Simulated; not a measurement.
# In7Ni2SnLa2, a composed functional: a self-consistent calculation at fixed positions

Program: an electronic-structure code (development build), plane waves with its own PAW datasets. The cell is a crystal's, with a point defect. It was generated, and needn't be a real material.

## Input

Lengths are in Å, energies in eV and positions fractional. Keys for the starting density, mixing and convergence are left out.

```yaml
crystal:
  lattice:
    - [4.406473, -0.086477, -0.003494]
    - [2.366225, -8.163746, -0.05428]
    - [0.005629, -0.044906, -6.895367]
  atoms:
    - { symbol: In, position: [0.509672, 0.987253, 0.970959] }
    - { symbol: In, position: [0.500525, 0.992589, 0.537013] }
    - { symbol: Ni, position: [0.800962, 0.460178, 0.783769] }
    - { symbol: Ni, position: [0.239259, 0.53315, 0.199791] }
    - { symbol: In, position: [0.397094, 0.352631, 0.967879] }
    - { symbol: In, position: [0.697936, 0.638085, 0.456758] }
    - { symbol: Sn, position: [0.70466, 0.594892, 0.029761] }
    - { symbol: In, position: [0.25716, 0.383615, 0.534474] }
    - { symbol: La, position: [0.149573, 0.731497, 0.747214] }
    - { symbol: La, position: [0.910428, 0.211698, 0.237328] }
    - { symbol: In, position: [0.967707, 0.093519, 0.747924] }
    - { symbol: In, position: [0.997795, 0.846227, 0.259392] }
kpoints:
  mp_grid: { grid: [4, 3, 3], shift: [0.5, 0.5, 0.5] }
magnetization:
  spin_polarized: false
scf:
  occupations: { method: fermi_dirac, width: 0.0541 }
  lower_state_search: "off"
hamiltonian:
  pseudopotentials: { kind: paw }
  xc: { exchange: { rpw86: 0.73, rpbe: 0.27 }, correlation: pbe }
basis:
  ecutwfc: 420
```

## Result

- Free energy: -69817.6803 eV per cell, -5818.1400 eV per atom (its zero depends on the PAW datasets)
- Energy extrapolated to zero smearing: -69817.6545 eV per cell
- Valence electrons: 163
- k-points at the start of the run: 18
- Spin: not polarised

Electrons near each atom are the smooth valence density's integral over a sphere (radii in Å: In 1.40, Ni 1.38, Sn 1.40, La 1.40). The spheres may overlap, only waves up to 11 Å⁻¹ are summed, and the values aren't ionic charges.

| Atom | Electrons |
|---|---|
| In 1 | 11.64 |
| In 2 | 11.66 |
| Ni 3 | 18.25 |
| Ni 4 | 18.05 |
| In 5 | 11.93 |
| In 6 | 11.69 |
| Sn 7 | 12.94 |
| In 8 | 11.66 |
| La 9 | 8.43 |
| La 10 | 8.33 |
| In 11 | 11.70 |
| In 12 | 11.65 |

Long-wave Fourier components of the smooth valence density, as its integral over the cell times exp(-iG·r), in electrons:

| h k l | d, Å | Re | Im |
|---|---|---|---|
| 0 1 0 | 8.115 | -26.4 | 3.02 |
| 0 0 1 | 6.895 | 9.84 | 4.64 |
| 0 1 1 | 5.288 | 3.33 | 1.27 |
| 0 1 -1 | 5.221 | -22.8 | -8.25 |
| 1 1 0 | 4.293 | -8.89 | 2.56 |
| 1 0 0 | 4.208 | 0.67 | 3.78 |
| 0 2 0 | 4.058 | 35.9 | -0.88 |
| 1 1 1 | 3.652 | 32.1 | -1.45 |
| 1 1 -1 | 3.637 | -17.9 | 3.98 |
| 1 0 -1 | 3.595 | 10.3 | 5.11 |
| 1 0 1 | 3.588 | -21.1 | 1.76 |
| 0 2 1 | 3.517 | 2.72 | 7.78 |
| 1 2 0 | 3.484 | 1.78 | -0.49 |
| 0 2 -1 | 3.477 | 13.7 | -9.45 |

This state isn't known to be the ground state.
